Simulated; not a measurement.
# P2Dy2S, PBE0: a self-consistent calculation at fixed positions

Program: an electronic-structure code (development build), plane waves with its own PAW datasets. The cell is a known structure type with other elements put in, at an estimated volume. It was generated, and needn't be a real material.

## Input

Lengths are in Å, energies in eV and positions fractional. Keys for the starting density, mixing and convergence are left out.

```yaml
crystal:
  lattice:
    - [2.003874, 3.470807, 0.0]
    - [-2.003874, 3.470807, 0.0]
    - [0.0, 0.0, 6.935245]
  atoms:
    - { symbol: P, position: [0.3333, 0.3334, 0.372] }
    - { symbol: P, position: [0.6667, 0.6666, 0.628] }
    - { symbol: Dy, position: [0.6667, 0.6666, 0.268], spin: 5.0 }
    - { symbol: Dy, position: [0.3333, 0.3334, 0.732], spin: 5.0 }
    - { symbol: S, position: [0.0, 0.0, 0.0] }
kpoints:
  mp_grid: { grid: [3, 3, 2], shift: [0, 0, 0] }
magnetization:
  spin_polarized: true
scf:
  occupations: { method: fermi_dirac }
hamiltonian:
  pseudopotentials: { kind: paw }
  xc: pbe0
basis:
  ecutwfc: 420
```

## Result

The hybrid ran on the mesh above. Its free energy and density were then corrected to a 5×5×3 mesh, by adding the change that a PBE run showed between the two meshes.

- Free energy: -23626.8300 eV per cell, -4725.3660 eV per atom (its zero depends on the PAW datasets)
- Valence electrons: 56
- Spin: collinear
- Total spin moment of the cell: about 10.2 μB

Electrons near each atom are the smooth valence density's integral over a sphere (radii in Å: P 1.39, Dy 1.40, S 1.32). The spheres may overlap, only waves up to 11 Å⁻¹ are summed, and the values aren't ionic charges. The spin moments are the program's own, from other spheres that don't overlap.

| Atom | Electrons | Spin moment, μB |
|---|---|---|
| P 1 | 5.04 | 0.13 |
| P 2 | 5.04 | 0.13 |
| Dy 3 | 18.18 | 5.01 |
| Dy 4 | 18.18 | 5.01 |
| S 5 | 5.34 | 0.00 |

Long-wave Fourier components of the smooth valence density, as its integral over the cell times exp(-iG·r), in electrons:

| h k l | d, Å | Re | Im |
|---|---|---|---|
| 0 0 1 | 6.935 | -4.66 | 0.00 |
| 0 1 0 | 3.471 | -12.9 | -0.01 |
| 1 0 0 | 3.471 | -12.9 | 0.00 |
| 1 1 0 | 3.471 | -12.9 | -0.01 |
| 0 0 2 | 3.468 | -23.8 | 0.00 |
| 0 1 1 | 3.104 | 25.2 | 0.00 |
| 0 1 -1 | 3.104 | -13.9 | 0.00 |
| 1 0 1 | 3.104 | 25.2 | 0.00 |
| 1 0 -1 | 3.104 | -13.9 | 0.00 |
| 1 1 1 | 3.104 | -13.9 | 0.00 |
| 1 1 -1 | 3.104 | 25.2 | 0.00 |
| 0 1 2 | 2.453 | 9.72 | 0.01 |
| 0 1 -2 | 2.453 | 14.5 | -0.02 |
| 1 1 2 | 2.453 | 14.5 | -0.02 |

This state isn't known to be the ground state. A hybrid can settle in a wrong state on a partly filled d or f shell, so these values are doubtful.
